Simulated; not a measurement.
# GaSb, r2SCAN: a self-consistent calculation at fixed positions

Program: an electronic-structure code (development build), plane waves with its own PAW datasets. The cell is strained, with displaced atoms. It was generated, and needn't be a real material.

## Input

Lengths are in Å, energies in eV and positions fractional. Keys for the starting density, mixing and convergence are left out.

```yaml
crystal:
  lattice:
    - [-0.107181, 3.155259, 3.011549]
    - [2.954881, -0.010896, 2.915264]
    - [2.983793, 3.087886, -0.039808]
  atoms:
    - { symbol: Ga, position: [0.008762, 0.042533, 0.91375] }
    - { symbol: Sb, position: [0.241141, 0.242361, 0.210512] }
kpoints:
  mp_grid: { grid: [5, 5, 5], shift: [0.0, 0.0, 0.5] }
magnetization:
  spin_polarized: false
scf:
  occupations: { method: fermi_dirac }
  lower_state_search: "off"
hamiltonian:
  pseudopotentials: { kind: paw }
  xc: r2scan
basis:
  ecutwfc: 500
```

## Result

- Free energy: -10289.6024 eV per cell, -5144.8012 eV per atom (its zero depends on the PAW datasets)
- Energy extrapolated to zero smearing: -10289.6015 eV per cell
- Valence electrons: 28
- k-points at the start of the run: 63
- Spin: not polarised

Electrons near each atom are the smooth valence density's integral over a sphere (radii in Å: Ga 1.40, Sb 1.40). The spheres may overlap, only waves up to 11 Å⁻¹ are summed, and the values aren't ionic charges.

| Atom | Electrons |
|---|---|
| Ga 1 | 12.13 |
| Sb 2 | 13.26 |

Long-wave Fourier components of the smooth valence density, as its integral over the cell times exp(-iG·r), in electrons:

| h k l | d, Å | Re | Im |
|---|---|---|---|
| 1 0 0 | 3.618 | 10.5 | -10.8 |
| 0 0 1 | 3.516 | 10.9 | -4.68 |
| 0 1 0 | 3.466 | 9.88 | -12.5 |
| 1 1 1 | 3.450 | 6.10 | 11.4 |
| 1 0 1 | 3.126 | -0.58 | 1.57 |
| 0 1 1 | 3.020 | 0.21 | -0.13 |
| 1 1 0 | 2.981 | -0.22 | -3.77 |
| 1 -1 0 | 2.199 | 13.8 | 1.62 |
| 2 1 1 | 2.176 | 13.2 | 3.74 |
| 1 0 -1 | 2.171 | 12.4 | -5.39 |
| 1 1 2 | 2.145 | 10.5 | 8.58 |
| 0 1 -1 | 2.138 | 11.2 | -6.54 |
| 1 2 1 | 2.075 | 12.7 | 2.01 |
| 2 0 1 | 1.902 | 4.11 | 7.85 |

This state isn't known to be the ground state.
